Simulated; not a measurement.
# Cs2Fe4Sb4, PBE: a self-consistent calculation at fixed positions

Program: an electronic-structure code (development build), plane waves with its own PAW datasets. The cell is disordered. It was generated, and needn't be a real material.

## Input

Lengths are in Å, energies in eV and positions fractional. Keys for the starting density, mixing and convergence are left out.

```yaml
crystal:
  lattice:
    - [7.350446, -0.358807, -0.66882]
    - [-0.367127, 5.341015, -0.497887]
    - [-1.540023, -0.834534, 6.987727]
  atoms:
    - { symbol: Cs, position: [0.813229, 0.122696, 0.617207] }
    - { symbol: Cs, position: [0.438669, 0.591874, 0.673484] }
    - { symbol: Fe, position: [0.873637, 0.613277, 0.988856] }
    - { symbol: Fe, position: [0.625042, 0.750151, 0.164453] }
    - { symbol: Fe, position: [0.913807, 0.574738, 0.395456] }
    - { symbol: Fe, position: [0.189266, 0.00567, 0.492467] }
    - { symbol: Sb, position: [0.459884, 0.166477, 0.941259] }
    - { symbol: Sb, position: [0.398442, 0.142248, 0.278403] }
    - { symbol: Sb, position: [0.859472, 0.145057, 0.112432] }
    - { symbol: Sb, position: [0.2378, 0.645222, 0.207459] }
kpoints:
  mp_grid: { grid: [3, 4, 3], shift: [0.0, 0.5, 0.5] }
magnetization:
  spin_polarized: false
scf:
  occupations: { method: fermi_dirac }
  lower_state_search: "off"
hamiltonian:
  pseudopotentials: { kind: paw }
  xc: pbe
basis:
  ecutwfc: 420
```

## Result

- Free energy: -55189.9006 eV per cell, -5518.9901 eV per atom (its zero depends on the PAW datasets)
- Energy extrapolated to zero smearing: -55189.4877 eV per cell
- Valence electrons: 142
- k-points at the start of the run: 18
- Spin: not polarised

Electrons near each atom are the smooth valence density's integral over a sphere (radii in Å: Cs 1.40, Fe 1.40, Sb 1.40). The spheres may overlap, only waves up to 11 Å⁻¹ are summed, and the values aren't ionic charges.

| Atom | Electrons |
|---|---|
| Cs 1 | 6.74 |
| Cs 2 | 6.78 |
| Fe 3 | 15.30 |
| Fe 4 | 15.31 |
| Fe 5 | 15.20 |
| Fe 6 | 15.32 |
| Sb 7 | 13.17 |
| Sb 8 | 13.28 |
| Sb 9 | 13.09 |
| Sb 10 | 13.17 |

Long-wave Fourier components of the smooth valence density, as its integral over the cell times exp(-iG·r), in electrons:

| h k l | d, Å | Re | Im |
|---|---|---|---|
| 1 0 0 | 6.952 | 0.28 | 4.66 |
| 0 0 1 | 6.693 | 10.9 | -40.2 |
| 1 0 -1 | 5.860 | -10.7 | 24.9 |
| 0 1 0 | 5.197 | 3.93 | 8.33 |
| 0 1 -1 | 4.667 | -20.0 | -1.27 |
| 1 -1 0 | 4.562 | -7.64 | -23.8 |
| 1 0 1 | 4.192 | -12.5 | 19.1 |
| 1 1 -1 | 4.004 | -9.33 | 0.04 |
| 1 1 0 | 3.853 | -21.1 | -5.18 |
| 1 -1 -1 | 3.782 | -3.65 | 2.78 |
| 1 -1 1 | 3.758 | -1.43 | 15.8 |
| 0 1 1 | 3.707 | 4.49 | 2.92 |
| 2 0 -1 | 3.597 | 5.58 | 3.68 |
| 1 0 -2 | 3.488 | 12.8 | 4.19 |

This state isn't known to be the ground state.
